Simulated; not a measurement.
# Gd2O2S, HSE06: a self-consistent calculation at fixed positions

Program: an electronic-structure code (development build), plane waves with its own PAW datasets. The cell is strained, with displaced atoms. It was generated, and needn't be a real material.

## Input

Lengths are in Å, energies in eV and positions fractional. Keys for the starting density, mixing and convergence are left out.

```yaml
crystal:
  lattice:
    - [3.866469, -0.009722, 0.001773]
    - [-1.941654, 3.360451, 0.000365]
    - [0.003068, 0.0025, 6.712496]
  atoms:
    - { symbol: Gd, position: [0.339759, 0.663886, 0.279013], spin: 7.0 }
    - { symbol: Gd, position: [0.67812, 0.332421, 0.714833], spin: 7.0 }
    - { symbol: O, position: [0.340232, 0.675382, 0.640192] }
    - { symbol: O, position: [0.684473, 0.33773, 0.355421] }
    - { symbol: S, position: [0.030103, 0.022094, 0.001049] }
kpoints:
  mp_grid: { grid: [3, 3, 2], shift: [0, 0, 0] }
magnetization:
  spin_polarized: true
scf:
  occupations: { method: fermi_dirac }
  lower_state_search: full
hamiltonian:
  pseudopotentials: { kind: paw }
  xc: hse06
basis:
  ecutwfc: 420
```

## Result

The hybrid ran on the mesh above. Its free energy and density were then corrected to a 5×5×3 mesh, by adding the change that a PBE run showed between the two meshes.

- Free energy: -20717.9723 eV per cell, -4143.5945 eV per atom (its zero depends on the PAW datasets)
- Valence electrons: 54
- k-points at the start of the run: 10
- Spin: collinear
- Total spin moment of the cell: about 0.0 μB

Electrons near each atom are the smooth valence density's integral over a sphere (radii in Å: Gd 1.40, O 0.95, S 1.32). The spheres may overlap, only waves up to 11 Å⁻¹ are summed, and the values aren't ionic charges. The spin moments are the program's own, from other spheres that don't overlap.

| Atom | Electrons | Spin moment, μB |
|---|---|---|
| Gd 1 | 15.70 | -6.86 |
| Gd 2 | 15.70 | 6.86 |
| O 3 | 5.75 | -0.02 |
| O 4 | 5.75 | 0.02 |
| S 5 | 5.46 | 0.00 |

Long-wave Fourier components of the smooth valence density, as its integral over the cell times exp(-iG·r), in electrons:

| h k l | d, Å | Re | Im |
|---|---|---|---|
| 0 0 1 | 6.713 | -8.20 | -0.27 |
| 1 -1 0 | 3.357 | -13.7 | 0.82 |
| 0 0 2 | 3.356 | -19.8 | -0.91 |
| 0 1 0 | 3.356 | -13.1 | -0.38 |
| 1 0 0 | 3.343 | -12.5 | 0.37 |
| 1 -1 1 | 3.003 | 19.5 | -1.04 |
| 0 1 1 | 3.002 | 19.0 | 0.30 |
| 1 -1 -1 | 3.002 | -3.45 | 0.77 |
| 0 1 -1 | 3.001 | -3.66 | -0.75 |
| 1 0 1 | 2.994 | -4.01 | -0.54 |
| 1 0 -1 | 2.991 | 18.8 | -1.66 |
| 1 -1 2 | 2.374 | 10.7 | -0.22 |
| 0 1 2 | 2.374 | 10.8 | -0.23 |
| 1 -1 -2 | 2.373 | 9.44 | -1.13 |

This state isn't known to be the ground state.
